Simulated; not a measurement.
# Al9Sr5, a composed functional: a self-consistent calculation at fixed positions

Program: an electronic-structure code (development build), plane waves with its own PAW datasets. The cell is a slab in vacuum. It was generated, and needn't be a real material.

## Input

Lengths are in Å, energies in eV and positions fractional. Keys for the starting density, mixing and convergence are left out.

```yaml
crystal:
  lattice:
    - [12.405607, 0.0, 0.0]
    - [0.071431, -5.816834, 0.0]
    - [0.0, 0.0, 20.68905466]
  atoms:
    - { symbol: Al, position: [0.403581, 0.576412, 0.5250125] }
    - { symbol: Al, position: [0.639324, 0.054521, 0.41084526] }
    - { symbol: Al, position: [0.104424, 0.52479, 0.58729178] }
    - { symbol: Al, position: [0.31371, 0.2779, 0.58915474] }
    - { symbol: Al, position: [0.304249, 0.838711, 0.58398779] }
    - { symbol: Al, position: [0.238098, 0.542766, 0.45707947] }
    - { symbol: Al, position: [0.876953, 0.886954, 0.56767211] }
    - { symbol: Al, position: [0.831503, 0.134695, 0.44916019] }
    - { symbol: Al, position: [0.89354, 0.320725, 0.55618941] }
    - { symbol: Sr, position: [0.946863, 0.532543, 0.42920729] }
    - { symbol: Sr, position: [0.126185, 0.048922, 0.4735271] }
    - { symbol: Sr, position: [0.56105, 0.119235, 0.56807244] }
    - { symbol: Sr, position: [0.71725, 0.545388, 0.46453282] }
    - { symbol: Sr, position: [0.379998, 0.10061, 0.44591211] }
kpoints:
  mp_grid: { grid: [2, 3, 1], shift: [0.0, 0.0, 0.0] }
magnetization:
  spin_polarized: false
scf:
  occupations: { method: fermi_dirac }
  lower_state_search: "off"
hamiltonian:
  pseudopotentials: { kind: paw }
  xc: { exchange: { rpw86: 0.3, pbe: 0.7 }, correlation: vwn5 }
efield:
  axis: 3
  dipole_correction: true
basis:
  ecutwfc: 420
```

## Result

- Free energy: -22975.1548 eV per cell, -1641.0825 eV per atom (its zero depends on the PAW datasets)
- Energy extrapolated to zero smearing: -22974.9605 eV per cell
- Valence electrons: 77
- k-points at the start of the run: 4
- Spin: not polarised

Electrons near each atom are the smooth valence density's integral over a sphere (radii in Å: Al 1.40, Sr 1.40). The spheres may overlap, only waves up to 11 Å⁻¹ are summed, and the values aren't ionic charges.

| Atom | Electrons |
|---|---|
| Al 1 | 2.28 |
| Al 2 | 1.91 |
| Al 3 | 1.73 |
| Al 4 | 2.04 |
| Al 5 | 2.07 |
| Al 6 | 2.01 |
| Al 7 | 1.82 |
| Al 8 | 2.22 |
| Al 9 | 2.03 |
| Sr 10 | 8.17 |
| Sr 11 | 8.07 |
| Sr 12 | 8.01 |
| Sr 13 | 8.17 |
| Sr 14 | 8.11 |

Long-wave Fourier components of the smooth valence density, as its integral over the cell times exp(-iG·r), in electrons:

| h k l | d, Å | Re | Im |
|---|---|---|---|
| 0 0 1 | 20.689 | -69.8 | -3.21 |
| 1 0 0 | 12.405 | -0.12 | -0.34 |
| 1 0 1 | 10.639 | 2.28 | -3.48 |
| 1 0 -1 | 10.639 | -2.25 | 4.07 |
| 0 0 2 | 10.345 | 51.4 | 6.71 |
| 1 0 2 | 7.945 | -2.76 | 6.52 |
| 1 0 -2 | 7.945 | 3.31 | -7.08 |
| 0 0 3 | 6.896 | -28.7 | -10.3 |
| 2 0 0 | 6.202 | -0.09 | 2.82 |
| 1 0 3 | 6.027 | 1.28 | -7.93 |
| 1 0 -3 | 6.027 | -2.66 | 8.94 |
| 2 0 1 | 5.941 | 2.30 | -0.97 |
| 2 0 -1 | 5.941 | -1.55 | -3.47 |
| 0 1 0 | 5.817 | 3.06 | -9.67 |

This state isn't known to be the ground state.
